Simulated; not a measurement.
# RuCl2Eu2O4V, PBE: a self-consistent calculation at fixed positions

Program: an electronic-structure code (development build), plane waves with its own PAW datasets. The cell is a stack of two films. It was generated, and needn't be a real material.

## Input

Lengths are in Å, energies in eV and positions fractional. Keys for the starting density, mixing and convergence are left out.

```yaml
crystal:
  lattice:
    - [3.647178, -0.000974, -0.016212]
    - [-0.896383, 3.766129, 0.019122]
    - [-0.054428, 0.054412, 12.970505]
  atoms:
    - { symbol: Ru, position: [0.051926, 0.264267, 0.208462], spin: 1.0 }
    - { symbol: Cl, position: [0.376087, 0.942082, 0.102484], spin: 0.6 }
    - { symbol: Cl, position: [0.695847, 0.606116, 0.308718], spin: 0.6 }
    - { symbol: Eu, position: [0.160031, 0.520362, 0.689583], spin: 0.0 }
    - { symbol: Eu, position: [0.687699, 0.017209, 0.921904], spin: 0.0 }
    - { symbol: O, position: [0.162543, 0.013681, 0.537689], spin: 0.6 }
    - { symbol: O, position: [0.677775, 0.517726, 0.535527], spin: 0.6 }
    - { symbol: V, position: [0.675835, 0.02392, 0.543077], spin: 0.0 }
    - { symbol: O, position: [0.186802, 0.523586, 0.896015], spin: 0.6 }
    - { symbol: O, position: [0.653401, 0.013226, 0.712605], spin: 0.6 }
kpoints:
  mp_grid: { grid: [5, 5, 2], shift: [0.5, 0.5, 0.0] }
magnetization:
  spin_polarized: true
scf:
  occupations: { method: fermi_dirac, width: 0.0236 }
  lower_state_search: "off"
hamiltonian:
  pseudopotentials: { kind: paw }
  xc: pbe
basis:
  ecutwfc: 420
```

## Result

- Free energy: -30758.9352 eV per cell, -3075.8935 eV per atom (its zero depends on the PAW datasets)
- Valence electrons: 101
- Spin: collinear
- Total spin moment of the cell: about -9.3 μB

Electrons near each atom are the smooth valence density's integral over a sphere (radii in Å: Ru 1.40, Cl 1.28, Eu 1.40, O 0.95, V 1.40). The spheres may overlap, only waves up to 11 Å⁻¹ are summed, and the values aren't ionic charges. The spin moments are the program's own, from other spheres that don't overlap.

| Atom | Electrons | Spin moment, μB |
|---|---|---|
| Ru 1 | 14.67 | 2.21 |
| Cl 2 | 6.33 | 0.12 |
| Cl 3 | 6.20 | 0.16 |
| Eu 4 | 14.82 | -6.34 |
| Eu 5 | 14.80 | -6.37 |
| O 6 | 5.75 | -0.04 |
| O 7 | 5.66 | -0.04 |
| V 8 | 13.23 | 0.62 |
| O 9 | 5.58 | 0.09 |
| O 10 | 5.62 | 0.06 |

Long-wave Fourier components of the smooth valence density, as its integral over the cell times exp(-iG·r), in electrons:

| h k l | d, Å | Re | Im |
|---|---|---|---|
| 0 0 1 | 12.970 | -5.04 | 12.9 |
| 0 0 2 | 6.485 | -1.07 | -14.7 |
| 0 0 3 | 4.323 | -6.99 | 28.4 |
| 0 1 0 | 3.766 | 8.82 | -7.64 |
| 0 1 1 | 3.624 | -3.33 | -1.32 |
| 0 1 -1 | 3.608 | 12.0 | -3.26 |
| 1 0 0 | 3.548 | 3.08 | 6.10 |
| 1 0 -1 | 3.428 | 1.50 | 0.96 |
| 1 0 1 | 3.416 | -0.36 | -10.6 |
| 0 1 2 | 3.268 | 14.0 | 4.73 |
| 0 1 -2 | 3.245 | 24.0 | 6.11 |
| 0 0 4 | 3.243 | 7.17 | 13.9 |
| 1 0 -2 | 3.121 | -4.00 | 18.0 |
| 1 0 2 | 3.104 | -24.1 | 7.62 |

This state isn't known to be the ground state.
